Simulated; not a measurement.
# Br6Lu4, r2SCAN: a self-consistent calculation at fixed positions

Program: an electronic-structure code (development build), plane waves with its own PAW datasets. The cell is a known structure type with other elements put in, then strained and with its atoms displaced. It was generated, and needn't be a real material.

## Input

Lengths are in Å, energies in eV and positions fractional. Keys for the starting density, mixing and convergence are left out.

```yaml
crystal:
  lattice:
    - [-0.008483, 4.088716, 0.010613]
    - [7.96011, -2.060944, -0.006053]
    - [-3.027925, 2.026104, -9.349708]
  atoms:
    - { symbol: Br, position: [0.662437, 0.804729, 0.486009] }
    - { symbol: Br, position: [0.319414, 0.171096, 0.498913] }
    - { symbol: Br, position: [0.775867, 0.661243, 0.123157] }
    - { symbol: Br, position: [0.235054, 0.348685, 0.894844] }
    - { symbol: Lu, position: [0.446811, 0.773985, 0.940807] }
    - { symbol: Lu, position: [0.618669, 0.241047, 0.040275] }
    - { symbol: Br, position: [0.928935, 0.630379, 0.741142] }
    - { symbol: Br, position: [0.062014, 0.362846, 0.258903] }
    - { symbol: Lu, position: [0.128993, 0.987752, 0.730607] }
    - { symbol: Lu, position: [0.862792, 0.022168, 0.291844] }
kpoints:
  mp_grid: { grid: [5, 3, 2], shift: [0.0, 0.0, 0.0] }
magnetization:
  spin_polarized: false
scf:
  occupations: { method: gaussian, width: 0.1511 }
  lower_state_search: "off"
hamiltonian:
  pseudopotentials: { kind: paw }
  xc: r2scan
basis:
  ecutwfc: 500
```

## Result

- Free energy: -75747.0362 eV per cell, -7574.7036 eV per atom (its zero depends on the PAW datasets)
- Energy extrapolated to zero smearing: -75747.0349 eV per cell
- Valence electrons: 142
- k-points at the start of the run: 16
- Spin: not polarised

Electrons near each atom are the smooth valence density's integral over a sphere (radii in Å: Br 1.40, Lu 1.40). The spheres may overlap, only waves up to 11 Å⁻¹ are summed, and the values aren't ionic charges.

| Atom | Electrons |
|---|---|
| Br 1 | 6.11 |
| Br 2 | 6.16 |
| Br 3 | 6.17 |
| Br 4 | 6.23 |
| Lu 5 | 22.72 |
| Lu 6 | 22.75 |
| Br 7 | 6.18 |
| Br 8 | 6.15 |
| Lu 9 | 22.66 |
| Lu 10 | 22.68 |

Long-wave Fourier components of the smooth valence density, as its integral over the cell times exp(-iG·r), in electrons:

| h k l | d, Å | Re | Im |
|---|---|---|---|
| 0 0 1 | 9.355 | 32.2 | 2.12 |
| 0 1 0 | 7.570 | 41.0 | -1.22 |
| 0 1 -1 | 7.037 | 7.39 | -2.44 |
| 0 1 1 | 5.160 | -30.8 | 0.42 |
| 0 0 2 | 4.678 | -3.10 | 10.2 |
| 0 1 -2 | 4.673 | -10.6 | -9.63 |
| 0 2 -1 | 3.957 | -32.5 | 5.30 |
| 1 -1 1 | 3.928 | -0.92 | 2.65 |
| 1 0 0 | 3.925 | -2.09 | 7.55 |
| 1 -1 0 | 3.810 | 8.14 | 4.84 |
| 1 0 1 | 3.792 | 4.21 | 2.48 |
| 0 2 0 | 3.785 | -8.69 | 0.52 |
| 0 1 2 | 3.524 | -37.4 | 4.11 |
| 0 2 -2 | 3.519 | -57.5 | 2.55 |

This state isn't known to be the ground state.
